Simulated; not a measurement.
# Se4Al2Cu2, PBEsol +U: a self-consistent calculation at fixed positions

Program: an electronic-structure code (development build), plane waves with its own PAW datasets. The cell is a known structure type with other elements put in, then strained and with its atoms displaced. It was generated, and needn't be a real material.

## Input

Lengths are in Å, energies in eV and positions fractional. Keys for the starting density, mixing and convergence are left out.

```yaml
crystal:
  lattice:
    - [-0.101272, 5.570213, 0.130906]
    - [5.406576, -0.101272, -0.010257]
    - [2.662712, 2.606078, -5.538187]
  atoms:
    - { symbol: Se, position: [0.375614, 0.39229, 0.759486] }
    - { symbol: Se, position: [0.603314, 0.130294, 0.253578] }
    - { symbol: Se, position: [0.876677, 0.847968, 0.747587] }
    - { symbol: Se, position: [0.139208, 0.620933, 0.250322] }
    - { symbol: Al, position: [0.505835, 0.497683, 0.993744] }
    - { symbol: Al, position: [0.244943, 0.75517, 0.505723] }
    - { symbol: Cu, position: [0.000938, 0.997403, 0.999935] }
    - { symbol: Cu, position: [0.755066, 0.262036, 0.490878] }
kpoints:
  mp_grid: { grid: [4, 4, 3], shift: [0.5, 0.5, 0.5] }
magnetization:
  spin_polarized: true
scf:
  occupations: { method: cold, width: 0.0238 }
hamiltonian:
  pseudopotentials: { kind: paw }
  xc: pbesol
  hubbard:
    projectors: all-electron-ortho-atomic
    sites:
      - { species: Cu, l: d, u_eff: 1.49 }
      - { species: Se, l: p, u_eff: 0.0 }
    v: [{ species: [Cu, Se], l: [d, p], v: 0.98, r_cut: 2.827 }]
basis:
  ecutwfc: 420
```

## Result

- Free energy: -35927.4156 eV per cell, -4490.9269 eV per atom (its zero depends on the PAW datasets)
- Energy extrapolated to zero smearing: -35927.4156 eV per cell
- Valence electrons: 108
- k-points at the start of the run: 24
- Spin: collinear, with every site's spin moment under 0.01 μB

Electrons near each atom are the smooth valence density's integral over a sphere (radii in Å: Se 1.40, Al 1.40, Cu 1.40). The spheres may overlap, only waves up to 11 Å⁻¹ are summed, and the values aren't ionic charges.

| Atom | Electrons |
|---|---|
| Se 1 | 15.32 |
| Se 2 | 15.29 |
| Se 3 | 15.30 |
| Se 4 | 15.25 |
| Al 5 | 2.59 |
| Al 6 | 2.43 |
| Cu 7 | 18.54 |
| Cu 8 | 18.58 |

Long-wave Fourier components of the smooth valence density, as the integral over the cell of the density times exp(-iG·r), in electrons:

| h k l | d, Å | Re | Im |
|---|---|---|---|
| 0 0 1 | 5.594 | 0.32 | -0.89 |
| 1 0 0 | 5.076 | 14.1 | 13.2 |
| 1 0 1 | 4.892 | 13.3 | -14.3 |
| 0 1 1 | 4.871 | 11.6 | 13.0 |
| 0 1 0 | 4.861 | 10.9 | -13.2 |
| 1 -1 0 | 3.949 | 0.02 | -2.83 |
| 1 1 1 | 3.807 | 0.33 | 1.19 |
| 1 -1 -1 | 3.280 | 32.1 | -46.0 |
| 1 1 0 | 3.192 | 30.1 | 43.6 |
| 1 -1 1 | 3.175 | 32.0 | 46.0 |
| 1 0 -1 | 3.166 | 14.4 | -17.0 |
| 1 1 2 | 3.104 | 30.1 | -43.7 |
| 0 1 2 | 3.073 | 19.0 | -16.7 |
| 0 1 -1 | 3.066 | 18.0 | 15.8 |

This state isn't known to be the ground state.
